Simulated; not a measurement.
# Cs4Au4, r2SCAN: a self-consistent calculation at fixed positions

Program: an electronic-structure code (development build), plane waves with its own PAW datasets. The cell is strained, with displaced atoms. It was generated, and needn't be a real material.

## Input

Lengths are in Å, energies in eV and positions fractional. Keys for the starting density, mixing and convergence are left out.

```yaml
crystal:
  lattice:
    - [8.775102, 0.036366, -0.006709]
    - [0.036366, 8.759422, 0.002551]
    - [-0.003354, 0.001276, 4.375035]
  atoms:
    - { symbol: Cs, position: [0.256781, 0.256138, 0.47047] }
    - { symbol: Cs, position: [0.230759, 0.76427, 0.526278] }
    - { symbol: Cs, position: [0.748509, 0.272762, 0.519948] }
    - { symbol: Cs, position: [0.749817, 0.749816, 0.441943] }
    - { symbol: Au, position: [0.986378, 0.991814, 0.932535] }
    - { symbol: Au, position: [0.00792, 0.527489, 0.952633] }
    - { symbol: Au, position: [0.530615, 0.984815, 0.007787] }
    - { symbol: Au, position: [0.474683, 0.495986, 0.014902] }
kpoints:
  mp_grid: { grid: [2, 2, 4], shift: [0.0, 0.5, 0.0] }
magnetization:
  spin_polarized: false
scf:
  occupations: { method: fermi_dirac, width: 0.042 }
  lower_state_search: "off"
hamiltonian:
  pseudopotentials: { kind: paw }
  xc: r2scan
basis:
  ecutwfc: 500
```

## Result

- Free energy: -75400.3300 eV per cell, -9425.0412 eV per atom (its zero depends on the PAW datasets)
- Energy extrapolated to zero smearing: -75400.3300 eV per cell
- Valence electrons: 112
- k-points at the start of the run: 8
- Spin: not polarised

Electrons near each atom are the smooth valence density's integral over a sphere (radii in Å: Cs 1.40, Au 1.40). The spheres may overlap, only waves up to 11 Å⁻¹ are summed, and the values aren't ionic charges.

| Atom | Electrons |
|---|---|
| Cs 1 | 6.67 |
| Cs 2 | 6.68 |
| Cs 3 | 6.68 |
| Cs 4 | 6.69 |
| Au 5 | 17.79 |
| Au 6 | 17.80 |
| Au 7 | 17.79 |
| Au 8 | 17.79 |

Long-wave Fourier components of the smooth valence density, as its integral over the cell times exp(-iG·r), in electrons:

| h k l | d, Å | Re | Im |
|---|---|---|---|
| 1 0 0 | 8.775 | 0.98 | 1.30 |
| 0 1 0 | 8.759 | -0.53 | 5.36 |
| 1 1 0 | 6.225 | 0.01 | 10.7 |
| 1 -1 0 | 6.174 | 0.89 | 3.16 |
| 2 0 0 | 4.387 | 38.2 | -0.77 |
| 0 2 0 | 4.380 | 39.2 | 2.81 |
| 0 0 1 | 4.375 | 38.6 | 7.24 |
| 2 1 0 | 3.936 | 2.25 | -1.97 |
| 1 2 0 | 3.932 | -1.45 | -5.68 |
| 1 0 -1 | 3.918 | -2.33 | -11.2 |
| 0 1 1 | 3.915 | -0.43 | 6.61 |
| 0 1 -1 | 3.913 | 0.34 | 1.79 |
| 1 0 1 | 3.913 | -1.17 | 13.3 |
| 2 -1 0 | 3.910 | -2.01 | -10.2 |

This state isn't known to be the ground state.
